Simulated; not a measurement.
# Mn2P2, PBE +U: a self-consistent calculation at fixed positions

Program: an electronic-structure code (development build), plane waves with its own PAW datasets. The cell is a known structure type with other elements put in, at an estimated volume. It was generated, and needn't be a real material.

## Input

Lengths are in Å, energies in eV and positions fractional. Keys for the starting density, mixing and convergence are left out.

```yaml
crystal:
  lattice:
    - [2.49615312, 2.49615312, 0.0]
    - [-2.49615312, 2.49615312, 0.0]
    - [0.0, 0.0, 4.99230624]
  atoms:
    - { symbol: Mn, position: [0.0, 0.0, 0.0], spin: 4.0 }
    - { symbol: Mn, position: [0.5, 0.5, 0.5], spin: 4.0 }
    - { symbol: P, position: [0.0, 0.0, 0.5] }
    - { symbol: P, position: [0.5, 0.5, 0.0] }
kpoints:
  mp_grid: { grid: [5, 5, 4], shift: [0.0, 0.0, 0.5] }
magnetization:
  spin_polarized: true
scf:
  occupations: { method: fermi_dirac }
hamiltonian:
  pseudopotentials: { kind: paw }
  xc: pbe
  hubbard:
    projectors: all-electron-ortho-atomic
    sites: [{ species: Mn, l: d, u_eff: 2.4 }]
basis:
  ecutwfc: 420
```

## Result

- Free energy: -9307.6064 eV per cell, -2326.9016 eV per atom (its zero depends on the PAW datasets)
- Energy extrapolated to zero smearing: -9307.5861 eV per cell
- Valence electrons: 40
- k-points at the start of the run: 12
- Spin: collinear
- Total spin moment of the cell: about 8.0 μB

Electrons near each atom are the smooth valence density's integral over a sphere (radii in Å: Mn 1.40, P 1.39). The spheres may overlap, only waves up to 11 Å⁻¹ are summed, and the values aren't ionic charges. The spin moments are the program's own, from other spheres that don't overlap.

| Atom | Electrons | Spin moment, μB |
|---|---|---|
| Mn 1 | 14.34 | 3.87 |
| Mn 2 | 14.34 | 3.87 |
| P 3 | 4.71 | -0.15 |
| P 4 | 4.71 | -0.15 |

Long-wave Fourier components of the smooth valence density, as the integral over the cell of the density times exp(-iG·r), in electrons:

| h k l | d, Å | Re | Im |
|---|---|---|---|
| 0 1 1 | 2.882 | 16.9 | 0.00 |
| 0 1 -1 | 2.882 | 16.9 | 0.00 |
| 1 0 1 | 2.882 | 16.9 | 0.00 |
| 1 0 -1 | 2.882 | 16.9 | 0.00 |
| 0 0 2 | 2.496 | 20.3 | 0.00 |
| 1 1 0 | 2.496 | 20.3 | 0.00 |
| 1 -1 0 | 2.496 | 20.3 | 0.00 |
| 0 2 0 | 1.765 | 13.1 | 0.00 |
| 1 1 2 | 1.765 | 13.1 | 0.00 |
| 1 1 -2 | 1.765 | 13.1 | 0.00 |
| 1 -1 2 | 1.765 | 13.1 | 0.00 |
| 1 -1 -2 | 1.765 | 13.1 | 0.00 |
| 2 0 0 | 1.765 | 13.1 | 0.00 |
| 0 1 3 | 1.505 | 11.0 | 0.00 |

This state isn't known to be the ground state.
